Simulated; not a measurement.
# Se2Li4YGe2Al2, r2SCAN: a self-consistent calculation at fixed positions

Program: an electronic-structure code (development build), plane waves with its own PAW datasets. The cell is a stack of two films. It was generated, and needn't be a real material.

## Input

Lengths are in Å, energies in eV and positions fractional. Keys for the starting density, mixing and convergence are left out.

```yaml
crystal:
  lattice:
    - [4.252258, -0.000854, 0.016859]
    - [-2.125388, -3.657649, 0.008217]
    - [0.057113, -0.065117, 14.434864]
  atoms:
    - { symbol: Se, position: [0.487051, 0.379825, 0.108429] }
    - { symbol: Se, position: [0.681622, 0.964821, 0.345536] }
    - { symbol: Li, position: [0.777334, 0.939228, 0.177934] }
    - { symbol: Li, position: [0.130086, 0.786501, 0.431064] }
    - { symbol: Li, position: [0.016544, 0.664578, 0.064116] }
    - { symbol: Li, position: [0.428088, 0.42278, 0.321134] }
    - { symbol: "Y", position: [0.709023, 0.635218, 0.759079] }
    - { symbol: Ge, position: [0.365803, 0.987585, 0.871064] }
    - { symbol: Ge, position: [0.123885, 0.287379, 0.642261] }
    - { symbol: Al, position: [0.444048, 0.019284, 0.58225] }
    - { symbol: Al, position: [0.08666, 0.291671, 0.925826] }
kpoints:
  mp_grid: { grid: [5, 5, 2], shift: [0.0, 0.5, 0.0] }
magnetization:
  spin_polarized: false
scf:
  occupations: { method: fermi_dirac }
  lower_state_search: "off"
hamiltonian:
  pseudopotentials: { kind: paw }
  xc: r2scan
basis:
  ecutwfc: 500
```

## Result

- Free energy: -25329.4149 eV per cell, -2302.6741 eV per atom (its zero depends on the PAW datasets)
- Energy extrapolated to zero smearing: -25329.3774 eV per cell
- Valence electrons: 89
- k-points at the start of the run: 26
- Spin: not polarised

Electrons near each atom are the smooth valence density's integral over a sphere (radii in Å: Se 1.40, Li 1.40, Y 1.40, Ge 1.40, Al 1.40). The spheres may overlap, only waves up to 11 Å⁻¹ are summed, and the values aren't ionic charges.

| Atom | Electrons |
|---|---|
| Se 1 | 15.17 |
| Se 2 | 15.22 |
| Li 3 | 2.88 |
| Li 4 | 2.72 |
| Li 5 | 3.18 |
| Li 6 | 3.19 |
| Y 7 | 8.84 |
| Ge 8 | 13.21 |
| Ge 9 | 13.15 |
| Al 10 | 1.98 |
| Al 11 | 2.01 |

Long-wave Fourier components of the smooth valence density, as its integral over the cell times exp(-iG·r), in electrons:

| h k l | d, Å | Re | Im |
|---|---|---|---|
| 0 0 1 | 14.434 | 4.90 | 3.35 |
| 0 0 2 | 7.217 | -12.3 | 0.64 |
| 0 0 3 | 4.811 | 7.88 | -10.3 |
| 1 0 0 | 3.677 | -16.9 | -0.70 |
| 1 -1 0 | 3.676 | 10.8 | 2.12 |
| 0 1 0 | 3.658 | 7.33 | -7.97 |
| 0 0 4 | 3.608 | -36.5 | -11.2 |
| 1 0 1 | 3.573 | 1.46 | 5.79 |
| 1 -1 1 | 3.564 | 6.73 | -23.5 |
| 1 -1 -1 | 3.560 | -5.38 | -20.0 |
| 0 1 1 | 3.554 | -4.04 | -2.73 |
| 1 0 -1 | 3.553 | -28.3 | -16.1 |
| 0 1 -1 | 3.538 | -7.29 | 1.31 |
| 1 0 2 | 3.291 | -4.95 | -17.8 |

This state isn't known to be the ground state.
